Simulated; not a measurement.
# Te3Dy3Pt3, a composed functional +U: a self-consistent calculation at fixed positions

Program: an electronic-structure code (development build), plane waves with its own PAW datasets. The cell is a known structure type with other elements put in, at an estimated volume. It was generated, and needn't be a real material.

## Input

Lengths are in Å, energies in eV and positions fractional. Keys for the starting density, mixing and convergence are left out.

```yaml
crystal:
  lattice:
    - [3.975433, 6.885649, 0.0]
    - [-3.975433, 6.885649, 0.0]
    - [0.0, 0.0, 4.038368]
  atoms:
    - { symbol: Te, position: [0.245, 0.755, 0.0] }
    - { symbol: Te, position: [0.755, 0.0, 0.0] }
    - { symbol: Te, position: [0.0, 0.245, 0.0] }
    - { symbol: Dy, position: [0.585, 0.415, 0.5] }
    - { symbol: Dy, position: [0.415, 0.0, 0.5] }
    - { symbol: Dy, position: [0.0, 0.585, 0.5] }
    - { symbol: Pt, position: [0.3333, 0.3334, 0.0] }
    - { symbol: Pt, position: [0.6667, 0.6666, 0.0] }
    - { symbol: Pt, position: [0.0, 0.0, 0.5] }
kpoints:
  mp_grid: { grid: [3, 3, 5], shift: [0.0, 0.0, 0.5] }
magnetization:
  spin_polarized: false
scf:
  occupations: { method: fermi_dirac }
hamiltonian:
  pseudopotentials: { kind: paw }
  xc: { exchange: r2scan, correlation: pbe }
  hubbard:
    projectors: all-electron-ortho-atomic
    sites: [{ species: Dy, l: f, u_eff: 6.46 }]
basis:
  ecutwfc: 500
```

## Result

- Free energy: -90427.6276 eV per cell, -10047.5142 eV per atom (its zero depends on the PAW datasets)
- Energy extrapolated to zero smearing: -90427.5588 eV per cell
- Valence electrons: 162
- k-points at the start of the run: 12
- Spin: not polarised

Electrons near each atom are the smooth valence density's integral over a sphere (radii in Å: Te 1.40, Dy 1.40, Pt 1.40). The spheres may overlap, only waves up to 11 Å⁻¹ are summed, and the values aren't ionic charges.

| Atom | Electrons |
|---|---|
| Te 1 | 14.12 |
| Te 2 | 14.12 |
| Te 3 | 14.12 |
| Dy 4 | 17.90 |
| Dy 5 | 17.90 |
| Dy 6 | 17.90 |
| Pt 7 | 16.94 |
| Pt 8 | 16.94 |
| Pt 9 | 17.05 |

Eigenvalues of the Hubbard occupation matrices (for one spin):

- Dy 4 4f: 0.00 0.00 0.98 0.99 1.00 1.00 1.00
- Dy 5 4f: 0.00 0.00 0.98 0.99 1.00 1.00 1.00
- Dy 6 4f: 0.00 0.00 0.98 0.99 1.00 1.00 1.00

Long-wave Fourier components of the smooth valence density, as its integral over the cell times exp(-iG·r), in electrons:

| h k l | d, Å | Re | Im |
|---|---|---|---|
| 0 1 0 | 6.886 | 2.06 | 0.00 |
| 1 0 0 | 6.886 | 2.07 | 0.00 |
| 1 1 0 | 6.886 | 2.07 | 0.00 |
| 0 0 1 | 4.038 | 3.11 | 0.00 |
| 1 2 0 | 3.975 | 11.0 | -6.18 |
| 1 -1 0 | 3.975 | 11.0 | -6.18 |
| 2 1 0 | 3.975 | 11.0 | 6.18 |
| 0 1 1 | 3.483 | -3.46 | 0.00 |
| 0 1 -1 | 3.483 | -3.46 | 0.00 |
| 1 0 1 | 3.483 | -3.45 | 0.00 |
| 1 0 -1 | 3.483 | -3.45 | 0.00 |
| 1 1 1 | 3.483 | -3.45 | 0.00 |
| 1 1 -1 | 3.483 | -3.45 | 0.00 |
| 0 2 0 | 3.443 | 16.9 | 0.00 |

This state isn't known to be the ground state.
